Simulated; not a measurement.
# O4Ca2Sc2Cl2, PBE: a self-consistent calculation at fixed positions

Program: an electronic-structure code (development build), plane waves with its own PAW datasets. The cell is disordered. It was generated, and needn't be a real material.

## Input

Lengths are in Å, energies in eV and positions fractional. Keys for the starting density, mixing and convergence are left out.

```yaml
crystal:
  lattice:
    - [6.051127, 0.072295, -0.187548]
    - [0.441493, 5.350327, -0.18417]
    - [-0.924504, -0.016607, 5.595544]
  atoms:
    - { symbol: O, position: [0.403464, 0.974974, 0.923556] }
    - { symbol: O, position: [0.037255, 0.084228, 0.098986] }
    - { symbol: Ca, position: [0.812059, 0.888828, 0.716382] }
    - { symbol: Ca, position: [0.132639, 0.357689, 0.77207] }
    - { symbol: Sc, position: [0.9978, 0.654224, 0.244983] }
    - { symbol: Sc, position: [0.412421, 0.188796, 0.345707] }
    - { symbol: Cl, position: [0.357437, 0.735483, 0.616909] }
    - { symbol: Cl, position: [0.645801, 0.424294, 0.750648] }
    - { symbol: O, position: [0.649595, 0.558973, 0.401967] }
    - { symbol: O, position: [0.748867, 0.300456, 0.103229] }
kpoints:
  mp_grid: { grid: [3, 4, 3], shift: [0.0, 0.0, 0.0] }
magnetization:
  spin_polarized: false
scf:
  occupations: { method: fermi_dirac }
  lower_state_search: "off"
hamiltonian:
  pseudopotentials: { kind: paw }
  xc: pbe
basis:
  ecutwfc: 420
```

## Result

- Free energy: -12329.2805 eV per cell, -1232.9281 eV per atom (its zero depends on the PAW datasets)
- Energy extrapolated to zero smearing: -12329.1480 eV per cell
- Valence electrons: 80
- k-points at the start of the run: 19
- Spin: not polarised

Electrons near each atom are the smooth valence density's integral over a sphere (radii in Å: O 0.95, Ca 1.40, Sc 1.40, Cl 1.28). The spheres may overlap, only waves up to 11 Å⁻¹ are summed, and the values aren't ionic charges.

| Atom | Electrons |
|---|---|
| O 1 | 5.44 |
| O 2 | 5.43 |
| Ca 3 | 8.48 |
| Ca 4 | 8.48 |
| Sc 5 | 9.34 |
| Sc 6 | 9.27 |
| Cl 7 | 6.31 |
| Cl 8 | 6.32 |
| O 9 | 5.45 |
| O 10 | 5.36 |

Long-wave Fourier components of the smooth valence density, as its integral over the cell times exp(-iG·r), in electrons:

| h k l | d, Å | Re | Im |
|---|---|---|---|
| 1 0 0 | 5.917 | 0.24 | 2.46 |
| 0 0 1 | 5.561 | 0.01 | 1.61 |
| 0 1 0 | 5.345 | -2.69 | -4.05 |
| 1 0 -1 | 4.501 | 9.11 | 3.49 |
| 1 1 0 | 4.150 | -5.35 | -1.28 |
| 0 1 -1 | 3.918 | 11.1 | -9.67 |
| 1 -1 0 | 3.805 | 1.19 | -10.2 |
| 0 1 1 | 3.792 | 4.51 | -5.56 |
| 1 0 1 | 3.716 | 9.14 | -2.98 |
| 1 1 -1 | 3.612 | -0.69 | -4.60 |
| 1 -1 -1 | 3.296 | 11.6 | -1.55 |
| 1 1 1 | 3.099 | 4.74 | -5.56 |
| 1 -1 1 | 3.005 | -23.3 | 5.11 |
| 2 0 0 | 2.959 | 2.64 | 1.85 |

This state isn't known to be the ground state.
